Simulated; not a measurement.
# Co2O4, PBE +U: a self-consistent calculation at fixed positions

Program: an electronic-structure code (development build), plane waves with its own PAW datasets. The cell is a known structure type with other elements put in, at an estimated volume. It was generated, and needn't be a real material.

## Input

Lengths are in Å, energies in eV and positions fractional. Keys for the starting density, mixing and convergence are left out.

```yaml
crystal:
  lattice:
    - [4.3997685, 0.0, 0.0]
    - [0.0, 4.3997685, 0.0]
    - [0.0, 0.0, 2.8921952]
  atoms:
    - { symbol: Co, position: [0.0, 0.0, 0.0], spin: 5.0 }
    - { symbol: Co, position: [0.5, 0.5, 0.5], spin: 5.0 }
    - { symbol: O, position: [0.304, 0.304, 0.0] }
    - { symbol: O, position: [0.696, 0.696, 0.0] }
    - { symbol: O, position: [0.804, 0.196, 0.5] }
    - { symbol: O, position: [0.196, 0.804, 0.5] }
kpoints:
  mp_grid: { grid: [4, 4, 6], shift: [0.5, 0.5, 0.0] }
magnetization:
  spin_polarized: true
scf:
  occupations: { method: fermi_dirac }
hamiltonian:
  pseudopotentials: { kind: paw }
  xc: pbe
  hubbard:
    projectors: all-electron-ortho-atomic
    sites: [{ species: Co, l: d, u_eff: 1.94 }]
basis:
  ecutwfc: 420
```

## Result

- Free energy: -12514.7901 eV per cell, -2085.7983 eV per atom (its zero depends on the PAW datasets)
- Energy extrapolated to zero smearing: -12514.7571 eV per cell
- Valence electrons: 58
- k-points at the start of the run: 12
- Spin: collinear
- Total spin moment of the cell: about 2.1 μB

Electrons near each atom are the smooth valence density's integral over a sphere (radii in Å: Co 1.39, O 0.95). The spheres may overlap, only waves up to 11 Å⁻¹ are summed, and the values aren't ionic charges. The spin moments are the program's own, from other spheres that don't overlap.

| Atom | Electrons | Spin moment, μB |
|---|---|---|
| Co 1 | 17.92 | 0.54 |
| Co 2 | 17.92 | 0.54 |
| O 3 | 5.61 | 0.21 |
| O 4 | 5.61 | 0.21 |
| O 5 | 5.61 | 0.21 |
| O 6 | 5.61 | 0.21 |

Long-wave Fourier components of the smooth valence density, as the integral over the cell of the density times exp(-iG·r), in electrons:

| h k l | d, Å | Re | Im |
|---|---|---|---|
| 1 1 0 | 3.111 | 27.1 | 0.00 |
| 1 -1 0 | 3.111 | 27.1 | 0.00 |
| 0 1 1 | 2.417 | 17.0 | 0.00 |
| 0 1 -1 | 2.417 | 17.0 | 0.00 |
| 1 0 1 | 2.417 | 17.0 | 0.00 |
| 1 0 -1 | 2.417 | 17.0 | 0.00 |
| 0 2 0 | 2.200 | 10.2 | 0.00 |
| 2 0 0 | 2.200 | 10.2 | 0.00 |
| 1 1 1 | 2.118 | -11.4 | 0.00 |
| 1 1 -1 | 2.118 | -11.4 | 0.00 |
| 1 -1 1 | 2.118 | 11.4 | 0.00 |
| 1 -1 -1 | 2.118 | 11.4 | 0.00 |
| 1 2 0 | 1.968 | 6.93 | 0.00 |
| 1 -2 0 | 1.968 | -6.93 | 0.00 |

This state isn't known to be the ground state.
